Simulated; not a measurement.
# SbNi2MgBr4Au4, LDA: a self-consistent calculation at fixed positions

Program: an electronic-structure code (development build), plane waves with its own PAW datasets. The cell is a stack of two films. It was generated, and needn't be a real material.

## Input

Lengths are in Å, energies in eV and positions fractional. Keys for the starting density, mixing and convergence are left out.

```yaml
crystal:
  lattice:
    - [4.19766, -0.085397, -0.035283]
    - [0.085397, -4.225473, -0.046508]
    - [-0.133773, 0.176332, 15.959728]
  atoms:
    - { symbol: Sb, position: [0.632392, 0.876228, 0.137887], spin: 0.0 }
    - { symbol: Ni, position: [0.133815, 0.848944, 0.049965], spin: 2.0 }
    - { symbol: Ni, position: [0.669841, 0.348844, 0.041246], spin: 2.0 }
    - { symbol: Mg, position: [0.119787, 0.349282, 0.142971], spin: 0.0 }
    - { symbol: Br, position: [0.508882, 0.878068, 0.522799], spin: 0.0 }
    - { symbol: Br, position: [0.462843, 0.904981, 0.910829], spin: 0.0 }
    - { symbol: Br, position: [0.020355, 0.338074, 0.669574], spin: 0.0 }
    - { symbol: Br, position: [0.981902, 0.39289, 0.284449], spin: 0.0 }
    - { symbol: Au, position: [0.283797, 0.625902, 0.400167], spin: 0.0 }
    - { symbol: Au, position: [0.208073, 0.2027, 0.777378], spin: 0.0 }
    - { symbol: Au, position: [0.741579, 0.128281, 0.407371], spin: 0.0 }
    - { symbol: Au, position: [0.715073, 0.645656, 0.783022], spin: 0.0 }
kpoints:
  mp_grid: { grid: [4, 4, 2], shift: [0.0, 0.5, 0.5] }
magnetization:
  spin_polarized: true
scf:
  occupations: { method: methfessel_paxton, width: 0.0112 }
hamiltonian:
  pseudopotentials: { kind: paw }
  xc: lda
basis:
  ecutwfc: 420
```

## Result

- Free energy: -82014.8538 eV per cell, -6834.5711 eV per atom (its zero depends on the PAW datasets)
- Energy extrapolated to zero smearing: -82014.8538 eV per cell
- Valence electrons: 165
- k-points at the start of the run: 16
- Spin: collinear
- Total spin moment of the cell: about 0.0 μB

Electrons near each atom are the smooth valence density's integral over a sphere (radii in Å: Sb 1.40, Ni 1.38, Mg 1.40, Br 1.40, Au 1.40). The spheres may overlap, only waves up to 11 Å⁻¹ are summed, and the values aren't ionic charges. The spin moments are the program's own, from other spheres that don't overlap.

| Atom | Electrons | Spin moment, μB |
|---|---|---|
| Sb 1 | 13.33 | 0.00 |
| Ni 2 | 17.57 | 0.01 |
| Ni 3 | 17.41 | 0.01 |
| Mg 4 | 9.33 | 0.00 |
| Br 5 | 6.19 | 0.00 |
| Br 6 | 6.07 | 0.00 |
| Br 7 | 7.02 | 0.00 |
| Br 8 | 6.25 | 0.00 |
| Au 9 | 17.90 | 0.00 |
| Au 10 | 18.33 | 0.00 |
| Au 11 | 17.87 | 0.00 |
| Au 12 | 17.82 | 0.00 |

Long-wave Fourier components of the smooth valence density, as its integral over the cell times exp(-iG·r), in electrons:

| h k l | d, Å | Re | Im |
|---|---|---|---|
| 0 0 1 | 15.955 | 20.4 | -9.59 |
| 0 0 2 | 7.978 | 4.10 | 5.79 |
| 0 0 3 | 5.318 | -3.69 | -81.8 |
| 0 1 0 | 4.222 | -0.47 | -2.18 |
| 1 0 0 | 4.195 | -1.86 | 4.41 |
| 0 1 -1 | 4.104 | -0.50 | 5.82 |
| 1 0 -1 | 4.073 | -0.47 | 3.52 |
| 0 1 1 | 4.060 | 5.54 | -0.73 |
| 1 0 1 | 4.041 | 5.14 | 2.38 |
| 0 0 4 | 3.989 | -3.95 | -20.0 |
| 0 1 -2 | 3.765 | 12.8 | 12.1 |
| 1 0 -2 | 3.738 | -12.8 | 11.6 |
| 0 1 2 | 3.699 | 10.7 | 4.62 |
| 1 0 2 | 3.688 | -8.94 | -4.86 |

This state isn't known to be the ground state.
